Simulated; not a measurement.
# Sr2TiO4, RPBE with spin-orbit coupling: a self-consistent calculation at fixed positions

Program: an electronic-structure code (development build), plane waves with its own PAW datasets. The cell is a known structure type with other elements put in, at an estimated volume. It was generated, and needn't be a real material.

## Input

Lengths are in Å, energies in eV and positions fractional. Keys for the starting density, mixing and convergence are left out.

```yaml
crystal:
  lattice:
    - [0.0, 3.93389, 0.0]
    - [3.93389, 0.0, 0.0]
    - [1.966945, 1.966945, -6.479217]
  atoms:
    - { symbol: Sr, position: [0.1468, 0.1468, 0.7064] }
    - { symbol: Sr, position: [0.8532, 0.8532, 0.2936] }
    - { symbol: Ti, position: [0.5, 0.5, 0.0], spin: 1, spin_axis: [0.27896, 0.27896, -0.91889] }
    - { symbol: O, position: [0.5, 0.0, 0.0] }
    - { symbol: O, position: [0.0, 0.5, 0.0] }
    - { symbol: O, position: [0.3389, 0.3389, 0.3222] }
    - { symbol: O, position: [0.6611, 0.6611, 0.6778] }
kpoints:
  mp_grid: { grid: [5, 5, 3], shift: [0.0, 0.0, 0.0] }
magnetization:
  noncollinear: true
  spin_orbit: true
scf:
  occupations: { method: fermi_dirac }
hamiltonian:
  pseudopotentials: { kind: paw_fr }
  xc: rpbe
basis:
  ecutwfc: 420
```

## Result

- Free energy: -11895.1245 eV per cell, -1699.3035 eV per atom (its zero depends on the PAW datasets)
- Energy extrapolated to zero smearing: -11895.1245 eV per cell
- Valence electrons: 56
- k-points at the start of the run: 24
- Spin: spinor wavefunctions, with every site's spin moment under 0.01 μB

Electrons near each atom are the smooth valence density's integral over a sphere (radii in Å: Sr 1.40, Ti 1.40, O 0.95). The spheres may overlap, only waves up to 11 Å⁻¹ are summed, and the values aren't ionic charges.

| Atom | Electrons |
|---|---|
| Sr 1 | 8.07 |
| Sr 2 | 8.07 |
| Ti 3 | 11.70 |
| O 4 | 5.74 |
| O 5 | 5.74 |
| O 6 | 5.63 |
| O 7 | 5.63 |

Long-wave Fourier components of the smooth valence density, as its integral over the cell times exp(-iG·r), in electrons:

| h k l | d, Å | Re | Im |
|---|---|---|---|
| 0 0 1 | 6.479 | 12.4 | 0.00 |
| 0 1 0 | 3.764 | -6.69 | 0.00 |
| 0 1 1 | 3.764 | -6.69 | 0.00 |
| 1 0 0 | 3.764 | -6.69 | 0.00 |
| 1 0 1 | 3.764 | -6.69 | 0.00 |
| 0 0 2 | 3.240 | 2.43 | 0.00 |
| 0 1 2 | 2.909 | -6.41 | 0.00 |
| 0 1 -1 | 2.909 | -6.41 | 0.00 |
| 1 0 2 | 2.909 | -6.41 | 0.00 |
| 1 0 -1 | 2.909 | -6.41 | 0.00 |
| 1 1 1 | 2.782 | 15.3 | 0.00 |
| 1 -1 0 | 2.782 | 15.3 | 0.00 |
| 1 1 0 | 2.556 | -7.43 | 0.00 |
| 1 1 2 | 2.556 | -7.43 | 0.00 |

This state isn't known to be the ground state.
